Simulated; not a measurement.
# GaMn3NAu3Mg3, a composed functional +U: a self-consistent calculation at fixed positions

Program: an electronic-structure code (development build), plane waves with its own PAW datasets. The cell is a stack of two films. It was generated, and needn't be a real material.

## Input

Lengths are in Å, energies in eV and positions fractional. Keys for the starting density, mixing and convergence are left out.

```yaml
crystal:
  lattice:
    - [3.470325, 0.021763, -0.15817]
    - [-0.021763, -3.546194, 0.014432]
    - [-0.584704, -0.053352, 13.670581]
  atoms:
    - { symbol: Ga, position: [0.120954, 0.250051, 0.262386] }
    - { symbol: Mn, position: [0.592246, 0.2256, 0.09429], spin: 4.5 }
    - { symbol: Mn, position: [0.122076, 0.730779, 0.08767], spin: -4.5 }
    - { symbol: Mn, position: [0.615007, 0.747692, 0.266308], spin: 4.5 }
    - { symbol: "N", position: [0.613148, 0.761571, 0.090392] }
    - { symbol: Au, position: [0.133384, 0.166894, 0.433086] }
    - { symbol: Au, position: [0.135144, 0.125728, 0.6287] }
    - { symbol: Au, position: [0.143942, 0.162601, 0.838301] }
    - { symbol: Mg, position: [0.638159, 0.675017, 0.524251] }
    - { symbol: Mg, position: [0.672404, 0.61079, 0.732757] }
    - { symbol: Mg, position: [0.618367, 0.694142, 0.935438] }
kpoints:
  mp_grid: { grid: [5, 5, 2], shift: [0.0, 0.0, 0.0] }
magnetization:
  spin_polarized: true
scf:
  occupations: { method: fermi_dirac }
hamiltonian:
  pseudopotentials: { kind: paw }
  xc: { exchange: b88, correlation: pbe }
  hubbard:
    projectors: all-electron-ortho-atomic
    sites: [{ species: Mn, l: d, u_eff: 1.14 }]
basis:
  ecutwfc: 420
```

## Result

- Free energy: -61242.3576 eV per cell, -5567.4871 eV per atom (its zero depends on the PAW datasets)
- Energy extrapolated to zero smearing: -61242.2716 eV per cell
- Valence electrons: 150
- k-points at the start of the run: 26
- Spin: collinear
- Total spin moment of the cell: about 3.3 μB

Electrons near each atom are the smooth valence density's integral over a sphere (radii in Å: Ga 1.40, Mn 1.40, N 1.02, Au 1.40, Mg 1.40). The spheres may overlap, only waves up to 11 Å⁻¹ are summed, and the values aren't ionic charges. The spin moments are the program's own, from other spheres that don't overlap.

| Atom | Electrons | Spin moment, μB |
|---|---|---|
| Ga 1 | 12.51 | -0.09 |
| Mn 2 | 15.81 | 2.02 |
| Mn 3 | 15.91 | -2.03 |
| Mn 4 | 14.35 | 3.28 |
| N 5 | 5.64 | -0.01 |
| Au 6 | 17.98 | 0.00 |
| Au 7 | 17.96 | -0.01 |
| Au 8 | 17.93 | -0.01 |
| Mg 9 | 9.11 | -0.01 |
| Mg 10 | 9.10 | 0.00 |
| Mg 11 | 9.26 | 0.00 |

Long-wave Fourier components of the smooth valence density, as its integral over the cell times exp(-iG·r), in electrons:

| h k l | d, Å | Re | Im |
|---|---|---|---|
| 0 0 1 | 13.630 | 4.67 | -9.19 |
| 0 0 2 | 6.815 | -2.83 | -11.7 |
| 0 0 3 | 4.543 | -8.09 | -5.94 |
| 0 1 0 | 3.546 | 11.6 | -8.40 |
| 1 0 0 | 3.460 | 6.20 | -11.0 |
| 0 1 1 | 3.438 | -0.59 | 15.5 |
| 1 0 -1 | 3.427 | -16.1 | 1.79 |
| 0 1 -1 | 3.426 | -12.5 | 10.9 |
| 0 0 4 | 3.407 | -7.12 | -17.0 |
| 1 0 1 | 3.285 | -8.73 | 15.1 |
| 1 0 -2 | 3.201 | -9.16 | -6.11 |
| 0 1 2 | 3.155 | 10.4 | 6.71 |
| 0 1 -2 | 3.136 | -6.92 | 3.95 |
| 1 0 2 | 2.981 | 2.92 | 6.30 |

This state isn't known to be the ground state.
